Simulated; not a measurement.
# Ta2S6Ag2, a composed functional: a self-consistent calculation at fixed positions

Program: an electronic-structure code (development build), plane waves with its own PAW datasets. The cell is a slab in vacuum. It was generated, and needn't be a real material.

## Input

Lengths are in Å, energies in eV and positions fractional. Keys for the starting density, mixing and convergence are left out.

```yaml
crystal:
  lattice:
    - [7.439325, 0.0, 0.0]
    - [0.783488, -8.692866, 0.0]
    - [0.0, 0.0, 12.623752]
  atoms:
    - { symbol: Ta, position: [0.56775, 0.387993, 0.212036] }
    - { symbol: Ta, position: [0.592985, 0.910706, 0.207969] }
    - { symbol: S, position: [0.268142, 0.323636, 0.132372] }
    - { symbol: S, position: [0.793999, 0.798456, 0.046667] }
    - { symbol: Ag, position: [0.04506, 0.57848, 0.093554] }
    - { symbol: Ag, position: [0.079796, 0.145004, 0.220489] }
    - { symbol: S, position: [0.678427, 0.441153, 0.023695] }
    - { symbol: S, position: [0.396393, 0.943567, 0.073794] }
    - { symbol: S, position: [0.360896, 0.679976, 0.156046] }
    - { symbol: S, position: [0.711645, 0.138948, 0.116641] }
kpoints:
  mp_grid: { grid: [3, 2, 1], shift: [0.5, 0.0, 0.0] }
magnetization:
  spin_polarized: false
scf:
  occupations: { method: fermi_dirac }
  lower_state_search: "off"
hamiltonian:
  pseudopotentials: { kind: paw }
  xc: { exchange: r2scan, correlation: pbe }
basis:
  ecutwfc: 500
```

## Result

- Free energy: -40517.5499 eV per cell, -4051.7550 eV per atom (its zero depends on the PAW datasets)
- Energy extrapolated to zero smearing: -40517.4279 eV per cell
- Valence electrons: 100
- k-points at the start of the run: 4
- Spin: not polarised

Electrons near each atom are the smooth valence density's integral over a sphere (radii in Å: Ta 1.40, S 1.32, Ag 1.40). The spheres may overlap, only waves up to 11 Å⁻¹ are summed, and the values aren't ionic charges.

| Atom | Electrons |
|---|---|
| Ta 1 | 10.71 |
| Ta 2 | 10.96 |
| S 3 | 5.24 |
| S 4 | 5.09 |
| Ag 5 | 17.83 |
| Ag 6 | 17.83 |
| S 7 | 5.04 |
| S 8 | 5.26 |
| S 9 | 5.11 |
| S 10 | 5.20 |

Long-wave Fourier components of the smooth valence density, as its integral over the cell times exp(-iG·r), in electrons:

| h k l | d, Å | Re | Im |
|---|---|---|---|
| 0 0 1 | 12.624 | 53.0 | -70.0 |
| 0 1 0 | 8.693 | -3.52 | -6.07 |
| 1 0 0 | 7.409 | 2.42 | -0.13 |
| 0 1 1 | 7.160 | -20.2 | 1.91 |
| 0 1 -1 | 7.160 | 0.89 | 8.62 |
| 1 0 1 | 6.390 | 0.29 | 1.62 |
| 1 0 -1 | 6.390 | 8.06 | 2.02 |
| 0 0 2 | 6.312 | -17.8 | -55.6 |
| 1 1 0 | 5.907 | -9.28 | -0.97 |
| 1 -1 0 | 5.404 | -2.05 | 5.27 |
| 1 1 1 | 5.350 | -14.9 | 10.2 |
| 1 1 -1 | 5.350 | -5.73 | 3.66 |
| 0 1 2 | 5.107 | -12.7 | 24.3 |
| 0 1 -2 | 5.107 | -16.2 | 10.7 |

This state isn't known to be the ground state.
